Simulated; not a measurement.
# F4V2, PBE +U: a self-consistent calculation at fixed positions

Program: an electronic-structure code (development build), plane waves with its own PAW datasets. The cell matches entry 1536149 of the Crystallography Open Database, at 1.038 times its volume per atom.

## Input

Lengths are in Å, energies in eV and positions fractional. Keys for the starting density, mixing and convergence are left out.

```yaml
crystal:
  lattice:
    - [4.86383364, 0.0, 0.0]
    - [0.0, 4.86383364, 0.0]
    - [0.0, 0.0, 3.27597373]
  atoms:
    - { symbol: F, position: [0.305, 0.305, 0.0] }
    - { symbol: F, position: [0.195, 0.805, 0.5] }
    - { symbol: F, position: [0.695, 0.695, 0.0] }
    - { symbol: F, position: [0.805, 0.195, 0.5] }
    - { symbol: V, position: [0.0, 0.0, 0.0] }
    - { symbol: V, position: [0.5, 0.5, 0.5] }
kpoints:
  mp_grid: { grid: [4, 4, 6], shift: [0.5, 0.5, 0.0] }
magnetization:
  spin_polarized: true
scf:
  occupations: { method: fermi_dirac, width: 0.0703 }
hamiltonian:
  pseudopotentials: { kind: paw }
  xc: pbe
  hubbard:
    projectors: all-electron-ortho-atomic
    sites: [{ species: V, l: d, u: 3.3, j: 0.61 }]
basis:
  ecutwfc: 420
```

## Result

- Free energy: -9061.1111 eV per cell, -1510.1852 eV per atom (its zero depends on the PAW datasets)
- Energy extrapolated to zero smearing: -9061.1111 eV per cell
- Valence electrons: 54
- k-points at the start of the run: 48 (the crystal's symmetry wasn't imposed)
- Spin: collinear
- Total spin moment of the cell: about 0.0 μB

Electrons near each atom are the smooth valence density's integral over a sphere (radii in Å: F 0.96, V 1.40). The spheres may overlap, only waves up to 11 Å⁻¹ are summed, and the values aren't ionic charges. The spin moments are the program's own, from other spheres that don't overlap.

| Atom | Electrons | Spin moment, μB |
|---|---|---|
| F 1 | 6.75 | 0.01 |
| F 2 | 6.75 | -0.01 |
| F 3 | 6.75 | 0.01 |
| F 4 | 6.75 | -0.01 |
| V 5 | 12.11 | -2.26 |
| V 6 | 12.11 | 2.26 |

Long-wave Fourier components of the smooth valence density, as its integral over the cell times exp(-iG·r), in electrons:

| h k l | d, Å | Re | Im |
|---|---|---|---|
| 1 1 0 | 3.439 | 20.8 | 0.00 |
| 1 -1 0 | 3.439 | 20.8 | 0.00 |
| 0 1 1 | 2.717 | 8.59 | 0.00 |
| 0 1 -1 | 2.717 | 8.59 | 0.00 |
| 1 0 1 | 2.717 | 8.59 | 0.00 |
| 1 0 -1 | 2.717 | 8.59 | 0.00 |
| 0 2 0 | 2.432 | -0.44 | 0.00 |
| 2 0 0 | 2.432 | -0.44 | 0.00 |
| 1 1 1 | 2.372 | -16.6 | 0.00 |
| 1 1 -1 | 2.372 | -16.6 | 0.00 |
| 1 -1 1 | 2.372 | 16.6 | 0.00 |
| 1 -1 -1 | 2.372 | 16.6 | 0.00 |
| 1 2 0 | 2.175 | 10.4 | 0.00 |
| 1 -2 0 | 2.175 | -10.4 | 0.00 |

This state isn't known to be the ground state.
